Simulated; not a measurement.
# BaTiO3, B3LYP: a self-consistent calculation at fixed positions

Program: an electronic-structure code (development build), plane waves with its own PAW datasets. The cell matches entry 1513252 of the Crystallography Open Database, at 0.971 times its volume per atom.

## Input

Lengths are in Å, energies in eV and positions fractional. Keys for the starting density, mixing and convergence are left out.

```yaml
crystal:
  lattice:
    - [3.9519204, 0.0, 0.0]
    - [0.0, 3.9519204, 0.0]
    - [0.0, 0.0, 4.00213024]
  atoms:
    - { symbol: Ba, position: [0.0, 0.0, 0.0], spin: 0.0 }
    - { symbol: Ti, position: [0.5, 0.5, 0.476], spin: 1.0 }
    - { symbol: O, position: [0.5, 0.5, 0.043], spin: 0.0 }
    - { symbol: O, position: [0.0, 0.5, 0.533], spin: 0.0 }
    - { symbol: O, position: [0.5, 0.0, 0.533], spin: 0.0 }
kpoints:
  mp_grid: { grid: [3, 3, 3], shift: [0, 0, 0] }
magnetization:
  spin_polarized: true
scf:
  occupations: { method: fermi_dirac }
hamiltonian:
  pseudopotentials: { kind: paw }
  xc: b3lyp
basis:
  ecutwfc: 420
```

## Result

The hybrid ran on the mesh above. Its free energy and density were then corrected to a 5×5×5 mesh, by adding the change that a BLYP run showed between the two meshes.

- Free energy: -10187.3057 eV per cell, -2037.4611 eV per atom (its zero depends on the PAW datasets)
- Valence electrons: 40
- k-points at the start of the run: 6
- Spin: collinear, with every site's spin moment under 0.01 μB

Electrons near each atom are the smooth valence density's integral over a sphere (radii in Å: Ba 1.40, Ti 1.40, O 0.95). The spheres may overlap, only waves up to 11 Å⁻¹ are summed, and the values aren't ionic charges.

| Atom | Electrons |
|---|---|
| Ba 1 | 7.46 |
| Ti 2 | 12.10 |
| O 3 | 5.83 |
| O 4 | 5.78 |
| O 5 | 5.78 |

Long-wave Fourier components of the smooth valence density, as its integral over the cell times exp(-iG·r), in electrons:

| h k l | d, Å | Re | Im |
|---|---|---|---|
| 0 0 1 | 4.002 | -8.44 | -0.56 |
| 0 1 0 | 3.952 | -8.49 | 0.00 |
| 1 0 0 | 3.952 | -8.49 | 0.00 |
| 0 1 1 | 2.812 | 5.52 | 2.22 |
| 0 1 -1 | 2.812 | 5.52 | -2.22 |
| 1 0 1 | 2.812 | 5.52 | 2.22 |
| 1 0 -1 | 2.812 | 5.52 | -2.22 |
| 1 1 0 | 2.794 | 5.35 | 0.00 |
| 1 -1 0 | 2.794 | 5.35 | 0.00 |
| 1 1 1 | 2.291 | 6.87 | -3.35 |
| 1 1 -1 | 2.291 | 6.87 | 3.35 |
| 1 -1 1 | 2.291 | 6.87 | -3.35 |
| 1 -1 -1 | 2.291 | 6.87 | 3.35 |
| 0 0 2 | 2.001 | 13.7 | -2.71 |

This state isn't known to be the ground state. A hybrid can settle in a wrong state on a partly filled d or f shell, so these values are doubtful.
